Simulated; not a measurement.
# K4Ag2Sb2, a composed functional: a self-consistent calculation at fixed positions

Program: an electronic-structure code (development build), plane waves with its own PAW datasets. The cell is strained, with displaced atoms. It was generated, and needn't be a real material.

## Input

Lengths are in Å, energies in eV and positions fractional. Keys for the starting density, mixing and convergence are left out.

```yaml
crystal:
  lattice:
    - [4.910514, 4.021038, -0.087338]
    - [5.031311, -4.173164, -0.052205]
    - [0.08394, 0.026615, -6.128256]
  atoms:
    - { symbol: K, position: [0.701825, 0.972057, 0.750298] }
    - { symbol: K, position: [0.297007, 0.982782, 0.260079] }
    - { symbol: K, position: [0.964844, 0.665942, 0.234869] }
    - { symbol: K, position: [0.046275, 0.311111, 0.754196] }
    - { symbol: Ag, position: [0.504173, 0.511572, 0.998771] }
    - { symbol: Ag, position: [0.501677, 0.486537, 0.516478] }
    - { symbol: Sb, position: [0.245976, 0.7574, 0.757196] }
    - { symbol: Sb, position: [0.780684, 0.214243, 0.254134] }
kpoints:
  mp_grid: { grid: [2, 2, 2], shift: [0, 0, 0] }
magnetization:
  spin_polarized: false
scf:
  occupations: { method: gaussian, width: 0.2237 }
hamiltonian:
  pseudopotentials: { kind: paw }
  xc:
    exchange: hjs_pbesol
    correlation: pbesol
    exx: { coeff: 0.28, omega: 0.276 }
basis:
  ecutwfc: 420
```

## Result

The hybrid ran on the mesh above. Its free energy and density were then corrected to a 3×3×3 mesh, by adding the change that a PBEsol run showed between the two meshes.

- Free energy: -34064.8703 eV per cell, -4258.1088 eV per atom (its zero depends on the PAW datasets)
- Valence electrons: 104
- k-points at the start of the run: 8
- Spin: not polarised

Electrons near each atom are the smooth valence density's integral over a sphere (radii in Å: K 1.40, Ag 1.40, Sb 1.40). The spheres may overlap, only waves up to 11 Å⁻¹ are summed, and the values aren't ionic charges.

| Atom | Electrons |
|---|---|
| K 1 | 7.86 |
| K 2 | 7.87 |
| K 3 | 7.86 |
| K 4 | 7.85 |
| Ag 5 | 18.12 |
| Ag 6 | 18.11 |
| Sb 7 | 13.30 |
| Sb 8 | 13.19 |

Long-wave Fourier components of the smooth valence density, as the integral over the cell of the density times exp(-iG·r), in electrons:

| h k l | d, Å | Re | Im |
|---|---|---|---|
| 0 1 0 | 6.416 | -22.4 | 1.76 |
| 1 0 0 | 6.229 | -21.3 | -0.12 |
| 0 0 1 | 6.126 | 0.79 | 1.92 |
| 1 1 0 | 4.968 | 43.3 | -1.27 |
| 0 1 1 | 4.455 | -12.5 | 0.62 |
| 1 0 1 | 4.422 | 14.6 | -3.87 |
| 0 1 -1 | 4.407 | 10.6 | 6.58 |
| 1 0 -1 | 4.315 | -12.8 | 3.68 |
| 1 -1 0 | 4.096 | 2.87 | 3.76 |
| 1 1 1 | 3.912 | -1.90 | -1.58 |
| 1 1 -1 | 3.807 | 1.54 | -2.14 |
| 1 -1 1 | 3.420 | -16.8 | 5.13 |
| 1 -1 -1 | 3.390 | 16.5 | -1.55 |
| 0 2 0 | 3.208 | 12.2 | -0.84 |

This state isn't known to be the ground state.
